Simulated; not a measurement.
# NpAs, PBE +U with spin-orbit coupling: a self-consistent calculation at fixed positions

Program: an electronic-structure code (development build), plane waves with its own PAW datasets. The cell is a known structure type with other elements put in, at an estimated volume. It was generated, and needn't be a real material.

## Input

Lengths are in Å, energies in eV and positions fractional. Keys for the starting density, mixing and convergence are left out.

```yaml
crystal:
  lattice:
    - [0.0, 3.00221142, 3.00221142]
    - [3.00221142, 0.0, 3.00221142]
    - [3.00221142, 3.00221142, 0.0]
  atoms:
    - { symbol: Np, position: [0.0, 0.0, 0.0] }
    - { symbol: As, position: [0.5, 0.5, 0.5] }
kpoints:
  mp_grid: { grid: [5, 5, 5], shift: [0.0, 0.0, 0.0] }
magnetization:
  noncollinear: true
  spin_orbit: true
scf:
  occupations: { method: fermi_dirac }
hamiltonian:
  pseudopotentials: { kind: paw_fr }
  xc: pbe
  hubbard:
    projectors: all-electron-ortho-atomic
    sites: [{ species: Np, l: f, u_eff: 3.98 }]
    double_counting: amf
basis:
  ecutwfc: 420
```

## Result

- Free energy: -19517.4958 eV per cell, -9758.7479 eV per atom (its zero depends on the PAW datasets)
- Energy extrapolated to zero smearing: -19517.4890 eV per cell
- Valence electrons: 30
- k-points at the start of the run: 63 (the crystal's symmetry wasn't imposed)
- Spin: spinor wavefunctions, with every site's spin moment under 0.01 μB

Electrons near each atom are the smooth valence density's integral over a sphere (radii in Å: Np 1.40, As 1.40). The spheres may overlap, only waves up to 11 Å⁻¹ are summed, and the values aren't ionic charges.

| Atom | Electrons |
|---|---|
| Np 1 | 11.99 |
| As 2 | 14.25 |

Eigenvalues of the Hubbard occupation matrices (spin and orbital together):

- Np 1 5f: 0.01 0.01 0.01 0.01 0.02 0.02 0.03 0.03 0.03 0.03 0.97 0.97 0.98 0.98

Long-wave Fourier components of the smooth valence density, as the integral over the cell of the density times exp(-iG·r), in electrons:

| h k l | d, Å | Re | Im |
|---|---|---|---|
| 0 0 1 | 3.467 | -3.20 | 0.00 |
| 0 1 0 | 3.467 | -3.20 | 0.00 |
| 1 0 0 | 3.467 | -3.20 | 0.00 |
| 1 1 1 | 3.467 | -3.21 | 0.00 |
| 0 1 1 | 3.002 | 16.7 | 0.00 |
| 1 0 1 | 3.002 | 16.7 | 0.00 |
| 1 1 0 | 3.002 | 16.7 | 0.00 |
| 0 1 -1 | 2.123 | 11.0 | 0.00 |
| 1 0 -1 | 2.123 | 11.0 | 0.00 |
| 1 1 2 | 2.123 | 11.1 | 0.00 |
| 1 2 1 | 2.123 | 11.1 | 0.00 |
| 1 -1 0 | 2.123 | 11.0 | 0.00 |
| 2 1 1 | 2.123 | 11.1 | 0.00 |
| 0 1 2 | 1.810 | -4.09 | 0.00 |

A later search on this cell and these settings reached a state 422 meV per atom lower, so the state above isn't the ground state. An open f shell has many self-consistent states, and a run often ends in a higher one.
